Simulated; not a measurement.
# Mg2Ge2O6, PBE: a self-consistent calculation at fixed positions

Program: an electronic-structure code (development build), plane waves with its own PAW datasets. The cell is strained, with displaced atoms. It was generated, and needn't be a real material.

## Input

Lengths are in Å, energies in eV and positions fractional. Keys for the starting density, mixing and convergence are left out.

```yaml
crystal:
  lattice:
    - [2.498954, 4.3669, -0.002861]
    - [-2.523593, 4.381126, 0.005175]
    - [-2.522836, 1.466353, 4.673462]
  atoms:
    - { symbol: Mg, position: [0.3524, 0.285637, 0.075531] }
    - { symbol: Mg, position: [0.610982, 0.736148, 0.906913] }
    - { symbol: Ge, position: [0.136393, 0.700816, 0.471872] }
    - { symbol: Ge, position: [0.824519, 0.313348, 0.527568] }
    - { symbol: O, position: [0.562372, 0.238702, 0.728964] }
    - { symbol: O, position: [0.21405, 0.806431, 0.738708] }
    - { symbol: O, position: [0.916135, 0.544338, 0.699993] }
    - { symbol: O, position: [0.444329, 0.769126, 0.264143] }
    - { symbol: O, position: [0.792325, 0.188731, 0.270388] }
    - { symbol: O, position: [0.074308, 0.496867, 0.279494] }
kpoints:
  mp_grid: { grid: [4, 5, 4], shift: [0.5, 0.0, 0.0] }
magnetization:
  spin_polarized: false
scf:
  occupations: { method: fermi_dirac }
  lower_state_search: "off"
hamiltonian:
  pseudopotentials: { kind: paw }
  xc: pbe
basis:
  ecutwfc: 420
```

## Result

- Free energy: -15847.6378 eV per cell, -1584.7638 eV per atom (its zero depends on the PAW datasets)
- Energy extrapolated to zero smearing: -15847.6378 eV per cell
- Valence electrons: 84
- k-points at the start of the run: 40
- Spin: not polarised

Electrons near each atom are the smooth valence density's integral over a sphere (radii in Å: Mg 1.40, Ge 1.40, O 0.95). The spheres may overlap, only waves up to 11 Å⁻¹ are summed, and the values aren't ionic charges.

| Atom | Electrons |
|---|---|
| Mg 1 | 9.42 |
| Mg 2 | 9.44 |
| Ge 3 | 14.39 |
| Ge 4 | 14.33 |
| O 5 | 5.81 |
| O 6 | 5.80 |
| O 7 | 5.78 |
| O 8 | 5.78 |
| O 9 | 5.83 |
| O 10 | 5.74 |

Long-wave Fourier components of the smooth valence density, as the integral over the cell of the density times exp(-iG·r), in electrons:

| h k l | d, Å | Re | Im |
|---|---|---|---|
| 0 0 1 | 4.669 | -13.2 | 0.55 |
| 1 1 0 | 4.175 | 6.52 | 1.36 |
| 0 1 1 | 4.172 | 2.16 | -0.27 |
| 1 0 0 | 4.147 | 3.21 | 0.64 |
| 1 1 1 | 3.711 | -15.1 | -0.86 |
| 0 1 0 | 3.700 | -14.9 | 1.85 |
| 1 0 -1 | 3.696 | -14.7 | -1.60 |
| 0 1 2 | 2.736 | -20.5 | -0.06 |
| 1 1 -1 | 2.733 | -20.3 | -1.32 |
| 1 0 1 | 2.723 | -25.1 | -4.68 |
| 1 2 1 | 2.528 | 20.0 | 1.73 |
| 2 1 0 | 2.516 | 20.6 | 6.19 |
| 1 -1 -1 | 2.511 | 16.2 | 4.38 |
| 1 1 2 | 2.360 | 6.52 | 1.76 |

This state isn't known to be the ground state.
